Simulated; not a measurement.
# Se4Ti4O12, PBE +U: a self-consistent calculation at fixed positions

Program: an electronic-structure code (development build), plane waves with its own PAW datasets. The cell is a known structure type with other elements put in, at an estimated volume. It was generated, and needn't be a real material.

## Input

Lengths are in Å, energies in eV and positions fractional. Keys for the starting density, mixing and convergence are left out.

```yaml
crystal:
  lattice:
    - [5.30769331, 9.19319238, 0.0]
    - [-2.65384665, 4.59659619, 0.0]
    - [-2.65384665, 1.53219542, 4.86450503]
  atoms:
    - { symbol: Se, position: [0.17993, 0.28028, 0.07958] }
    - { symbol: Se, position: [0.67993, 0.28028, 0.07958] }
    - { symbol: Se, position: [0.32007, 0.71972, 0.92042] }
    - { symbol: Se, position: [0.82007, 0.71972, 0.92042] }
    - { symbol: Ti, position: [0.07295, 0.7082, 0.4377], spin: 1.0 }
    - { symbol: Ti, position: [0.57295, 0.7082, 0.4377], spin: 1.0 }
    - { symbol: Ti, position: [0.42705, 0.2918, 0.5623], spin: 1.0 }
    - { symbol: Ti, position: [0.92705, 0.2918, 0.5623], spin: 1.0 }
    - { symbol: O, position: [0.28245, 0.21076, 0.73725] }
    - { symbol: O, position: [0.78245, 0.21076, 0.73725] }
    - { symbol: O, position: [0.11217, 0.82765, 0.73725] }
    - { symbol: O, position: [0.61217, 0.82765, 0.73725] }
    - { symbol: O, position: [0.474005, 0.48709, 0.73725] }
    - { symbol: O, position: [0.974005, 0.48709, 0.73725] }
    - { symbol: O, position: [0.21755, 0.78924, 0.26275] }
    - { symbol: O, position: [0.71755, 0.78924, 0.26275] }
    - { symbol: O, position: [0.38783, 0.17235, 0.26275] }
    - { symbol: O, position: [0.88783, 0.17235, 0.26275] }
    - { symbol: O, position: [0.025995, 0.51291, 0.26275] }
    - { symbol: O, position: [0.525995, 0.51291, 0.26275] }
kpoints:
  mp_grid: { grid: [2, 5, 4], shift: [0.5, 0.0, 0.0] }
magnetization:
  spin_polarized: true
scf:
  occupations: { method: fermi_dirac, width: 0.0135 }
hamiltonian:
  pseudopotentials: { kind: paw }
  xc: pbe
  hubbard:
    projectors: all-electron-ortho-atomic
    sites: [{ species: Ti, l: d, u_eff: 3.32 }]
basis:
  ecutwfc: 420
```

## Result

- Free energy: -38669.0767 eV per cell, -1933.4538 eV per atom (its zero depends on the PAW datasets)
- Energy extrapolated to zero smearing: -38669.0738 eV per cell
- Valence electrons: 184
- k-points at the start of the run: 20 (the crystal's symmetry wasn't imposed)
- Spin: collinear
- Total spin moment of the cell: about 5.0 μB

Electrons near each atom are the smooth valence density's integral over a sphere (radii in Å: Se 1.40, Ti 1.40, O 0.95). The spheres may overlap, only waves up to 11 Å⁻¹ are summed, and the values aren't ionic charges. The spin moments are the program's own, from other spheres that don't overlap.

| Atom | Electrons | Spin moment, μB |
|---|---|---|
| Se 1 | 14.83 | 0.17 |
| Se 2 | 14.83 | 0.17 |
| Se 3 | 14.83 | 0.17 |
| Se 4 | 14.83 | 0.17 |
| Ti 5 | 11.43 | 0.61 |
| Ti 6 | 11.43 | 0.61 |
| Ti 7 | 11.43 | 0.60 |
| Ti 8 | 11.43 | 0.60 |
| O 9 | 5.67 | 0.02 |
| O 10 | 5.67 | 0.02 |
| O 11 | 5.65 | -0.01 |
| O 12 | 5.65 | -0.01 |
| O 13 | 5.66 | 0.01 |
| O 14 | 5.66 | 0.01 |
| O 15 | 5.65 | -0.01 |
| O 16 | 5.65 | -0.01 |
| O 17 | 5.67 | 0.03 |
| O 18 | 5.67 | 0.03 |
| O 19 | 5.66 | 0.00 |
| O 20 | 5.66 | 0.00 |

Long-wave Fourier components of the smooth valence density, as its integral over the cell times exp(-iG·r), in electrons:

| h k l | d, Å | Re | Im |
|---|---|---|---|
| 0 0 1 | 4.864 | 6.42 | 0.00 |
| 2 1 0 | 4.384 | -6.77 | 0.03 |
| 2 0 0 | 4.384 | -6.75 | -0.03 |
| 0 1 1 | 4.384 | -6.77 | 0.05 |
| 2 0 -1 | 3.889 | -23.8 | -0.13 |
| 0 1 0 | 3.889 | -23.8 | 0.09 |
| 2 1 1 | 3.889 | -23.8 | -0.04 |
| 2 1 -1 | 2.858 | -58.0 | 0.02 |
| 2 0 1 | 2.858 | -58.0 | 0.10 |
| 0 1 2 | 2.858 | -58.0 | -0.09 |
| 2 -1 -1 | 2.654 | 42.0 | -0.02 |
| 4 1 0 | 2.654 | 41.9 | -0.04 |
| 2 2 1 | 2.654 | 41.9 | -0.01 |
| 0 1 -1 | 2.464 | 5.76 | -0.25 |

This state isn't known to be the ground state.
